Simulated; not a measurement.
# Y4S4, BLYP: a self-consistent calculation at fixed positions

Program: an electronic-structure code (development build), plane waves with its own PAW datasets. The cell is strained, with displaced atoms. It was generated, and needn't be a real material.

## Input

Lengths are in Å, energies in eV and positions fractional. Keys for the starting density, mixing and convergence are left out.

```yaml
crystal:
  lattice:
    - [-2.687341, 5.344858, 2.542144]
    - [2.671906, -2.86699, 5.457975]
    - [2.740903, 2.746566, -0.094711]
  atoms:
    - { symbol: "Y", position: [0.249333, 0.367575, 0.85863] }
    - { symbol: "Y", position: [0.234744, 0.860216, 0.391198] }
    - { symbol: "Y", position: [0.74302, 0.126415, 0.591687] }
    - { symbol: "Y", position: [0.770854, 0.601474, 0.10428] }
    - { symbol: S, position: [0.995262, 0.995045, 0.980162] }
    - { symbol: S, position: [0.016537, 0.499541, 0.481538] }
    - { symbol: S, position: [0.501111, 0.755444, 0.740274] }
    - { symbol: S, position: [0.505103, 0.270351, 0.180654] }
kpoints:
  mp_grid: { grid: [3, 3, 5], shift: [0.0, 0.5, 0.0] }
magnetization:
  spin_polarized: false
scf:
  occupations: { method: fermi_dirac }
  lower_state_search: "off"
hamiltonian:
  pseudopotentials: { kind: paw }
  xc: blyp
basis:
  ecutwfc: 420
```

## Result

- Free energy: -19086.2179 eV per cell, -2385.7772 eV per atom (its zero depends on the PAW datasets)
- Energy extrapolated to zero smearing: -19086.1605 eV per cell
- Valence electrons: 68
- k-points at the start of the run: 23
- Spin: not polarised

Electrons near each atom are the smooth valence density's integral over a sphere (radii in Å: Y 1.40, S 1.32). The spheres may overlap, only waves up to 11 Å⁻¹ are summed, and the values aren't ionic charges.

| Atom | Electrons |
|---|---|
| Y 1 | 9.10 |
| Y 2 | 9.07 |
| Y 3 | 9.05 |
| Y 4 | 9.11 |
| S 5 | 5.61 |
| S 6 | 5.70 |
| S 7 | 5.56 |
| S 8 | 5.66 |

Long-wave Fourier components of the smooth valence density, as its integral over the cell times exp(-iG·r), in electrons:

| h k l | d, Å | Re | Im |
|---|---|---|---|
| 0 1 0 | 6.586 | -1.76 | -0.62 |
| 1 0 0 | 6.121 | 1.66 | -0.21 |
| 1 -1 0 | 4.992 | -1.51 | -1.44 |
| 1 1 0 | 4.104 | 0.99 | 1.47 |
| 0 0 1 | 3.725 | 0.09 | 0.91 |
| 1 0 1 | 3.667 | 0.57 | -0.24 |
| 1 -1 1 | 3.351 | 1.31 | -1.28 |
| 0 2 0 | 3.293 | 0.04 | 1.38 |
| 0 1 1 | 3.264 | -1.90 | -0.46 |
| 0 1 -1 | 3.221 | -11.0 | -2.26 |
| 1 -2 0 | 3.168 | -10.2 | 3.46 |
| 1 1 1 | 3.074 | -10.3 | -2.04 |
| 2 0 0 | 3.060 | -10.2 | -0.79 |
| 2 -1 0 | 3.007 | 1.03 | -2.06 |

This state isn't known to be the ground state.
